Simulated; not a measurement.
# CsI3Sn, PBE: a self-consistent calculation at fixed positions

Program: an electronic-structure code (development build), plane waves with its own PAW datasets. The cell is a slab in vacuum. It was generated, and needn't be a real material.

## Input

Lengths are in Å, energies in eV and positions fractional. Keys for the starting density, mixing and convergence are left out.

```yaml
crystal:
  lattice:
    - [6.244083, 0.0, 0.0]
    - [-0.053934, 6.235031, 0.0]
    - [0.0, 0.0, 17.929587]
  atoms:
    - { symbol: Cs, position: [0.976578, 0.972481, 0.251005] }
    - { symbol: I, position: [0.509263, 0.543247, 0.254342] }
    - { symbol: I, position: [0.037411, 0.451911, 0.079593] }
    - { symbol: I, position: [0.535142, 0.041966, 0.098187] }
    - { symbol: Sn, position: [0.429161, 0.549182, 0.095598] }
kpoints:
  mp_grid: { grid: [3, 3, 1], shift: [0.0, 0.5, 0.0] }
magnetization:
  spin_polarized: false
scf:
  occupations: { method: fermi_dirac }
  lower_state_search: "off"
hamiltonian:
  pseudopotentials: { kind: paw }
  xc: pbe
basis:
  ecutwfc: 420
```

## Result

- Free energy: -34237.3533 eV per cell, -6847.4707 eV per atom (its zero depends on the PAW datasets)
- Energy extrapolated to zero smearing: -34237.3531 eV per cell
- Valence electrons: 74
- k-points at the start of the run: 5
- Spin: not polarised

Electrons near each atom are the smooth valence density's integral over a sphere (radii in Å: Cs 1.40, I 1.40, Sn 1.40). The spheres may overlap, only waves up to 11 Å⁻¹ are summed, and the values aren't ionic charges.

| Atom | Electrons |
|---|---|
| Cs 1 | 6.67 |
| I 2 | 15.11 |
| I 3 | 15.19 |
| I 4 | 15.10 |
| Sn 5 | 12.19 |

Long-wave Fourier components of the smooth valence density, as its integral over the cell times exp(-iG·r), in electrons:

| h k l | d, Å | Re | Im |
|---|---|---|---|
| 0 0 1 | 17.930 | 39.3 | -50.8 |
| 0 0 2 | 8.965 | -5.06 | -39.6 |
| 1 0 0 | 6.244 | -19.3 | -3.44 |
| 0 1 0 | 6.235 | -19.0 | 0.47 |
| 0 0 3 | 5.976 | -4.44 | -19.0 |
| 1 0 1 | 5.896 | -8.32 | 11.4 |
| 1 0 -1 | 5.896 | -6.70 | -20.4 |
| 0 1 1 | 5.889 | -6.66 | 8.54 |
| 0 1 -1 | 5.889 | -12.2 | -16.8 |
| 1 0 2 | 5.124 | 3.11 | 5.98 |
| 1 0 -2 | 5.124 | 11.7 | -14.2 |
| 0 1 2 | 5.119 | -2.81 | 0.62 |
| 0 1 -2 | 5.119 | 5.21 | -14.6 |
| 0 0 4 | 4.482 | -5.15 | -28.9 |

This state isn't known to be the ground state.
